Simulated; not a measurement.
# Hg, r2SCAN: a self-consistent calculation at fixed positions

Program: an electronic-structure code (development build), plane waves with its own PAW datasets. The cell is a known structure type with other elements put in, at an estimated volume. It was generated, and needn't be a real material.

## Input

Lengths are in Å, energies in eV and positions fractional. Keys for the starting density, mixing and convergence are left out.

```yaml
crystal:
  lattice:
    - [-2.006183, 2.006183, 1.655037]
    - [2.006183, -2.006183, 1.655037]
    - [2.006183, 2.006183, -1.655037]
  atoms:
    - { symbol: Hg, position: [0.0, 0.0, 0.0] }
kpoints:
  mp_grid: { grid: [7, 7, 6], shift: [0.0, 0.0, 0.5] }
magnetization:
  spin_polarized: false
scf:
  occupations: { method: fermi_dirac, width: 0.0127 }
  lower_state_search: "off"
hamiltonian:
  pseudopotentials: { kind: paw }
  xc: r2scan
basis:
  ecutwfc: 500
```

## Result

- Free energy: -13827.8106 eV per cell, -13827.8106 eV per atom (its zero depends on the PAW datasets)
- Energy extrapolated to zero smearing: -13827.8105 eV per cell
- Valence electrons: 20
- k-points at the start of the run: 84
- Spin: not polarised

Electrons near each atom are the smooth valence density's integral over a sphere (radii in Å: Hg 1.40). The spheres may overlap, only waves up to 11 Å⁻¹ are summed, and the values aren't ionic charges.

| Atom | Electrons |
|---|---|
| Hg 1 | 18.52 |

Long-wave Fourier components of the smooth valence density, as its integral over the cell times exp(-iG·r), in electrons:

| h k l | d, Å | Re | Im |
|---|---|---|---|
| 0 0 1 | 2.837 | 11.9 | 0.00 |
| 1 -1 0 | 2.837 | 11.9 | 0.00 |
| 0 1 0 | 2.553 | 10.8 | 0.00 |
| 0 1 -1 | 2.553 | 10.8 | 0.00 |
| 1 0 0 | 2.553 | 10.8 | 0.00 |
| 1 0 -1 | 2.553 | 10.8 | 0.00 |
| 1 -1 1 | 2.006 | 7.83 | 0.00 |
| 1 -1 -1 | 2.006 | 7.83 | 0.00 |
| 1 1 -1 | 1.655 | 5.47 | 0.00 |
| 0 1 1 | 1.577 | 4.90 | 0.00 |
| 0 1 -2 | 1.577 | 4.90 | 0.00 |
| 1 0 1 | 1.577 | 4.90 | 0.00 |
| 1 0 -2 | 1.577 | 4.90 | 0.00 |
| 1 -2 0 | 1.577 | 4.90 | 0.00 |

This state isn't known to be the ground state.
